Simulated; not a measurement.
# K3NIn, PBE: a self-consistent calculation at fixed positions

Program: an electronic-structure code (development build), plane waves with its own PAW datasets. The cell is a known structure type with other elements put in, at an estimated volume. It was generated, and needn't be a real material.

## Input

Lengths are in Å, energies in eV and positions fractional. Keys for the starting density, mixing and convergence are left out.

```yaml
crystal:
  lattice:
    - [5.156702, 0.0, 0.0]
    - [0.0, 5.156702, 0.0]
    - [0.0, 0.0, 5.156702]
  atoms:
    - { symbol: K, position: [0.5, 0.5, 0.0] }
    - { symbol: K, position: [0.0, 0.5, 0.5] }
    - { symbol: K, position: [0.5, 0.0, 0.5] }
    - { symbol: "N", position: [0.5, 0.5, 0.5] }
    - { symbol: In, position: [0.0, 0.0, 0.0] }
kpoints:
  mp_grid: { grid: [4, 4, 4], shift: [0.5, 0.5, 0.5] }
magnetization:
  spin_polarized: false
scf:
  occupations: { method: fermi_dirac }
  lower_state_search: "off"
hamiltonian:
  pseudopotentials: { kind: paw }
  xc: pbe
basis:
  ecutwfc: 420
```

## Result

- Free energy: -10591.9092 eV per cell, -2118.3818 eV per atom (its zero depends on the PAW datasets)
- Energy extrapolated to zero smearing: -10591.7671 eV per cell
- Valence electrons: 45
- k-points at the start of the run: 4
- Spin: not polarised

Electrons near each atom are the smooth valence density's integral over a sphere (radii in Å: K 1.40, N 1.02, In 1.40). The spheres may overlap, only waves up to 11 Å⁻¹ are summed, and the values aren't ionic charges.

| Atom | Electrons |
|---|---|
| K 1 | 7.94 |
| K 2 | 7.94 |
| K 3 | 7.94 |
| N 4 | 4.52 |
| In 5 | 11.36 |

Long-wave Fourier components of the smooth valence density, as its integral over the cell times exp(-iG·r), in electrons:

| h k l | d, Å | Re | Im |
|---|---|---|---|
| 0 0 1 | 5.157 | -1.31 | 0.00 |
| 0 1 0 | 5.157 | -1.31 | 0.00 |
| 1 0 0 | 5.157 | -1.31 | 0.00 |
| 0 1 1 | 3.646 | 6.94 | 0.00 |
| 0 1 -1 | 3.646 | 6.94 | 0.00 |
| 1 0 1 | 3.646 | 6.94 | 0.00 |
| 1 0 -1 | 3.646 | 6.94 | 0.00 |
| 1 1 0 | 3.646 | 6.94 | 0.00 |
| 1 -1 0 | 3.646 | 6.94 | 0.00 |
| 1 1 1 | 2.977 | 19.1 | 0.00 |
| 1 1 -1 | 2.977 | 19.1 | 0.00 |
| 1 -1 1 | 2.977 | 19.1 | 0.00 |
| 1 -1 -1 | 2.977 | 19.1 | 0.00 |
| 0 0 2 | 2.578 | 22.4 | 0.00 |

This state isn't known to be the ground state.
